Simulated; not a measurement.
# Cs2YCl6Na, PBE: a self-consistent calculation at fixed positions

Program: an electronic-structure code (development build), plane waves with its own PAW datasets. The cell is strained, with displaced atoms. It was generated, and needn't be a real material.

## Input

Lengths are in Å, energies in eV and positions fractional. Keys for the starting density, mixing and convergence are left out.

```yaml
crystal:
  lattice:
    - [0.013442, 5.427625, 5.39201]
    - [5.312379, 0.014275, 5.391177]
    - [5.386887, 5.5013, -0.060232]
  atoms:
    - { symbol: Cs, position: [0.262154, 0.215523, 0.256101] }
    - { symbol: Cs, position: [0.762175, 0.761047, 0.728318] }
    - { symbol: "Y", position: [0.981151, 0.994181, 0.008733] }
    - { symbol: Cl, position: [0.742209, 0.254169, 0.226947] }
    - { symbol: Cl, position: [0.25158, 0.730948, 0.265413] }
    - { symbol: Cl, position: [0.258771, 0.753533, 0.77866] }
    - { symbol: Cl, position: [0.770278, 0.238855, 0.756488] }
    - { symbol: Cl, position: [0.261939, 0.25197, 0.724675] }
    - { symbol: Cl, position: [0.765622, 0.750019, 0.244616] }
    - { symbol: Na, position: [0.499697, 0.490983, 0.507123] }
kpoints:
  mp_grid: { grid: [3, 3, 3], shift: [0.5, 0.0, 0.0] }
magnetization:
  spin_polarized: false
scf:
  occupations: { method: fermi_dirac }
  lower_state_search: "off"
hamiltonian:
  pseudopotentials: { kind: paw }
  xc: pbe
basis:
  ecutwfc: 420
```

## Result

- Free energy: -23174.7673 eV per cell, -2317.4767 eV per atom (its zero depends on the PAW datasets)
- Energy extrapolated to zero smearing: -23174.7673 eV per cell
- Valence electrons: 80
- k-points at the start of the run: 14
- Spin: not polarised

Electrons near each atom are the smooth valence density's integral over a sphere (radii in Å: Cs 1.40, Y 1.40, Cl 1.28, Na 1.40). The spheres may overlap, only waves up to 11 Å⁻¹ are summed, and the values aren't ionic charges.

| Atom | Electrons |
|---|---|
| Cs 1 | 6.68 |
| Cs 2 | 6.68 |
| Y 3 | 8.88 |
| Cl 4 | 6.26 |
| Cl 5 | 6.22 |
| Cl 6 | 6.26 |
| Cl 7 | 6.26 |
| Cl 8 | 6.22 |
| Cl 9 | 6.27 |
| Na 10 | 8.29 |

Long-wave Fourier components of the smooth valence density, as its integral over the cell times exp(-iG·r), in electrons:

| h k l | d, Å | Re | Im |
|---|---|---|---|
| 0 0 1 | 6.323 | 0.36 | -0.23 |
| 1 1 1 | 6.230 | 3.94 | 0.45 |
| 1 0 0 | 6.210 | 0.78 | 0.81 |
| 0 1 0 | 6.207 | 2.12 | -0.04 |
| 1 0 1 | 5.457 | 15.2 | 2.04 |
| 1 1 0 | 5.421 | 15.4 | 2.87 |
| 0 1 1 | 5.342 | 15.6 | 0.28 |
| 0 1 -1 | 3.867 | 13.1 | 0.94 |
| 1 1 2 | 3.849 | 13.9 | 3.49 |
| 1 0 -1 | 3.827 | 13.2 | 1.99 |
| 2 1 1 | 3.825 | 12.9 | 2.73 |
| 1 -1 0 | 3.787 | 13.0 | -0.55 |
| 1 2 1 | 3.784 | 13.0 | 3.59 |
| 1 0 2 | 3.310 | 2.01 | 0.49 |

This state isn't known to be the ground state.
